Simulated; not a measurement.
# H12Ca4Ni4, r2SCAN: a self-consistent calculation at fixed positions

Program: an electronic-structure code (development build), plane waves with its own PAW datasets. The cell is strained, with displaced atoms. It was generated, and needn't be a real material.

## Input

Lengths are in Å, energies in eV and positions fractional. Keys for the starting density, mixing and convergence are left out.

```yaml
crystal:
  lattice:
    - [3.426132, 3.419229, -3.54499]
    - [-3.456678, 3.488579, 3.583793]
    - [3.478192, 0.004128, 3.601179]
  atoms:
    - { symbol: H, position: [0.624346, 0.376325, 0.260585] }
    - { symbol: H, position: [0.113097, 0.869951, 0.24846] }
    - { symbol: H, position: [0.874164, 0.125962, 0.746477] }
    - { symbol: H, position: [0.378979, 0.6124, 0.757149] }
    - { symbol: H, position: [0.246974, 0.252733, 0.991023] }
    - { symbol: H, position: [0.748441, 0.7476, 0.999839] }
    - { symbol: H, position: [0.501836, 0.999914, 0.488217] }
    - { symbol: H, position: [0.011706, 0.507816, 0.496751] }
    - { symbol: H, position: [0.61726, 0.374703, 0.746019] }
    - { symbol: H, position: [0.129006, 0.881696, 0.748546] }
    - { symbol: H, position: [0.889691, 0.122927, 0.2547] }
    - { symbol: H, position: [0.372212, 0.623254, 0.244126] }
    - { symbol: Ca, position: [0.258374, 0.256913, 0.501899] }
    - { symbol: Ca, position: [0.743194, 0.748652, 0.503973] }
    - { symbol: Ca, position: [0.484609, 0.989687, 0.009727] }
    - { symbol: Ca, position: [0.004548, 0.500931, 0.988883] }
    - { symbol: Ni, position: [0.998181, 0.996264, 0.985921], spin: 2.0 }
    - { symbol: Ni, position: [0.501387, 0.502139, 0.01152], spin: 2.0 }
    - { symbol: Ni, position: [0.751519, 0.248201, 0.496257], spin: 2.0 }
    - { symbol: Ni, position: [0.242879, 0.761894, 0.495865], spin: 2.0 }
kpoints:
  mp_grid: { grid: [3, 3, 4], shift: [0.0, 0.5, 0.5] }
magnetization:
  spin_polarized: true
scf:
  occupations: { method: gaussian, width: 0.0267 }
hamiltonian:
  pseudopotentials: { kind: paw }
  xc: r2scan
basis:
  ecutwfc: 500
```

## Result

- Free energy: -30869.1806 eV per cell, -1543.4590 eV per atom (its zero depends on the PAW datasets)
- Energy extrapolated to zero smearing: -30869.1798 eV per cell
- Valence electrons: 124
- k-points at the start of the run: 18
- Spin: collinear
- Total spin moment of the cell: about 0.7 μB

Electrons near each atom are the smooth valence density's integral over a sphere (radii in Å: H 0.66, Ca 1.40, Ni 1.38). The spheres may overlap, only waves up to 11 Å⁻¹ are summed, and the values aren't ionic charges. The spin moments are the program's own, from other spheres that don't overlap.

| Atom | Electrons | Spin moment, μB |
|---|---|---|
| H 1 | 0.71 | 0.00 |
| H 2 | 0.71 | 0.00 |
| H 3 | 0.71 | 0.00 |
| H 4 | 0.69 | 0.00 |
| H 5 | 0.70 | 0.01 |
| H 6 | 0.71 | 0.01 |
| H 7 | 0.71 | 0.01 |
| H 8 | 0.70 | 0.01 |
| H 9 | 0.68 | 0.00 |
| H 10 | 0.70 | 0.00 |
| H 11 | 0.68 | 0.00 |
| H 12 | 0.69 | 0.00 |
| Ca 13 | 8.56 | 0.01 |
| Ca 14 | 8.55 | 0.01 |
| Ca 15 | 8.55 | 0.01 |
| Ca 16 | 8.54 | 0.01 |
| Ni 17 | 18.03 | 0.15 |
| Ni 18 | 18.10 | 0.06 |
| Ni 19 | 18.00 | 0.07 |
| Ni 20 | 18.03 | 0.15 |

Long-wave Fourier components of the smooth valence density, as its integral over the cell times exp(-iG·r), in electrons:

| h k l | d, Å | Re | Im |
|---|---|---|---|
| 0 1 0 | 5.703 | 0.90 | 1.14 |
| 1 0 0 | 5.628 | 0.21 | -0.78 |
| 0 0 1 | 5.004 | -0.19 | -0.22 |
| 1 -1 0 | 4.951 | 0.40 | -1.53 |
| 0 1 1 | 3.801 | -0.94 | 2.62 |
| 1 0 -1 | 3.775 | -0.09 | -3.78 |
| 0 1 -1 | 3.722 | -1.14 | -0.30 |
| 1 0 1 | 3.705 | -0.31 | 2.50 |
| 1 -1 -1 | 3.583 | 36.3 | -0.05 |
| 1 -1 1 | 3.460 | 36.0 | 2.47 |
| 1 1 0 | 3.454 | 36.3 | -0.59 |
| 1 -2 0 | 2.995 | -3.24 | -0.92 |
| 2 -1 0 | 2.962 | -3.38 | 0.94 |
| 0 2 0 | 2.852 | 0.24 | 2.90 |

This state isn't known to be the ground state.
